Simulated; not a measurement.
# Au3Cd, a composed functional: a self-consistent calculation at fixed positions

Program: an electronic-structure code (development build), plane waves with its own PAW datasets. The cell is strained, with displaced atoms. It was generated, and needn't be a real material.

## Input

Lengths are in Å, energies in eV and positions fractional. Keys for the starting density, mixing and convergence are left out.

```yaml
crystal:
  lattice:
    - [4.218852, 0.067057, 0.059373]
    - [0.067057, 4.251474, 0.13823]
    - [0.059691, 0.138969, 4.204654]
  atoms:
    - { symbol: Au, position: [0.005182, 0.459954, 0.4732] }
    - { symbol: Au, position: [0.500633, 0.070025, 0.556511] }
    - { symbol: Cd, position: [0.931901, 0.964885, 0.956285] }
    - { symbol: Au, position: [0.472955, 0.538114, 0.986342] }
kpoints:
  mp_grid: { grid: [4, 4, 4], shift: [0.5, 0.5, 0.5] }
magnetization:
  spin_polarized: false
scf:
  occupations: { method: gaussian, width: 0.1994 }
  lower_state_search: "off"
hamiltonian:
  pseudopotentials: { kind: paw }
  xc:
    exchange: { pbe: { weight: 1.0, kappa: 0.93, mu: 0.1699 } }
    correlation: pbesol
basis:
  ecutwfc: 420
```

## Result

- Free energy: -47485.6672 eV per cell, -11871.4168 eV per atom (its zero depends on the PAW datasets)
- Energy extrapolated to zero smearing: -47485.6551 eV per cell
- Valence electrons: 77
- k-points at the start of the run: 32
- Spin: not polarised

Electrons near each atom are the smooth valence density's integral over a sphere (radii in Å: Au 1.40, Cd 1.40). The spheres may overlap, only waves up to 11 Å⁻¹ are summed, and the values aren't ionic charges.

| Atom | Electrons |
|---|---|
| Au 1 | 17.85 |
| Au 2 | 17.94 |
| Cd 3 | 18.87 |
| Au 4 | 17.85 |

Long-wave Fourier components of the smooth valence density, as its integral over the cell times exp(-iG·r), in electrons:

| h k l | d, Å | Re | Im |
|---|---|---|---|
| 0 1 0 | 4.243 | 0.42 | -2.91 |
| 1 0 0 | 4.216 | 0.09 | 3.76 |
| 0 0 1 | 4.197 | 1.82 | 8.26 |
| 0 1 1 | 3.086 | 2.75 | 21.9 |
| 1 1 0 | 3.037 | 0.36 | 9.86 |
| 1 0 1 | 3.015 | -1.76 | 0.00 |
| 1 -1 0 | 2.946 | 2.04 | 5.73 |
| 1 0 -1 | 2.935 | 1.17 | 7.31 |
| 0 1 -1 | 2.892 | 2.34 | 4.80 |
| 1 1 1 | 2.541 | 33.0 | 6.25 |
| 1 -1 -1 | 2.442 | 35.4 | 4.79 |
| 1 1 -1 | 2.387 | 37.7 | 2.33 |
| 1 -1 1 | 2.382 | 36.1 | 9.17 |
| 0 2 0 | 2.122 | 27.6 | -1.59 |

This state isn't known to be the ground state.
